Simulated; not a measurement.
# Na2H2, PBE: a self-consistent calculation at fixed positions

Program: an electronic-structure code (development build), plane waves with its own PAW datasets. The cell is strained, with displaced atoms. It was generated, and needn't be a real material.

## Input

Lengths are in Å, energies in eV and positions fractional. Keys for the starting density, mixing and convergence are left out.

```yaml
crystal:
  lattice:
    - [-2.42055, 0.010628, 2.407942]
    - [2.476466, 0.005992, 2.463858]
    - [-0.004636, 4.735746, 0.01662]
  atoms:
    - { symbol: Na, position: [0.975082, 0.005543, 0.006556] }
    - { symbol: Na, position: [0.450066, 0.59312, 0.551411] }
    - { symbol: H, position: [0.001903, 0.992038, 0.445823] }
    - { symbol: H, position: [0.490664, 0.573589, 0.936297] }
kpoints:
  mp_grid: { grid: [5, 5, 4], shift: [0.5, 0.0, 0.0] }
magnetization:
  spin_polarized: false
scf:
  occupations: { method: cold, width: 0.0344 }
  lower_state_search: "off"
hamiltonian:
  pseudopotentials: { kind: paw }
  xc: pbe
basis:
  ecutwfc: 420
```

## Result

- Free energy: -3004.9249 eV per cell, -751.2312 eV per atom (its zero depends on the PAW datasets)
- Energy extrapolated to zero smearing: -3004.9249 eV per cell
- Valence electrons: 20
- k-points at the start of the run: 51
- Spin: not polarised

Electrons near each atom are the smooth valence density's integral over a sphere (radii in Å: Na 1.40, H 0.66). The spheres may overlap, only waves up to 11 Å⁻¹ are summed, and the values aren't ionic charges.

| Atom | Electrons |
|---|---|
| Na 1 | 8.31 |
| Na 2 | 8.40 |
| H 3 | 0.64 |
| H 4 | 0.65 |

Long-wave Fourier components of the smooth valence density, as its integral over the cell times exp(-iG·r), in electrons:

| h k l | d, Å | Re | Im |
|---|---|---|---|
| 0 0 1 | 4.736 | 0.37 | 2.18 |
| 0 1 0 | 3.493 | 1.27 | 4.13 |
| 1 0 0 | 3.414 | 0.26 | -1.13 |
| 0 1 1 | 2.816 | 8.94 | -5.86 |
| 0 1 -1 | 2.807 | 11.5 | -0.81 |
| 1 0 1 | 2.778 | 11.4 | 0.09 |
| 1 0 -1 | 2.761 | 10.0 | 5.62 |
| 1 -1 0 | 2.448 | 11.0 | 6.20 |
| 1 1 0 | 2.435 | 13.1 | -1.12 |
| 0 0 2 | 2.368 | 11.6 | -3.21 |
| 1 -1 1 | 2.176 | 0.65 | -1.93 |
| 1 -1 -1 | 2.173 | 3.62 | -3.74 |
| 1 1 1 | 2.172 | 1.00 | 3.42 |
| 1 1 -1 | 2.160 | -0.20 | 0.38 |

This state isn't known to be the ground state.
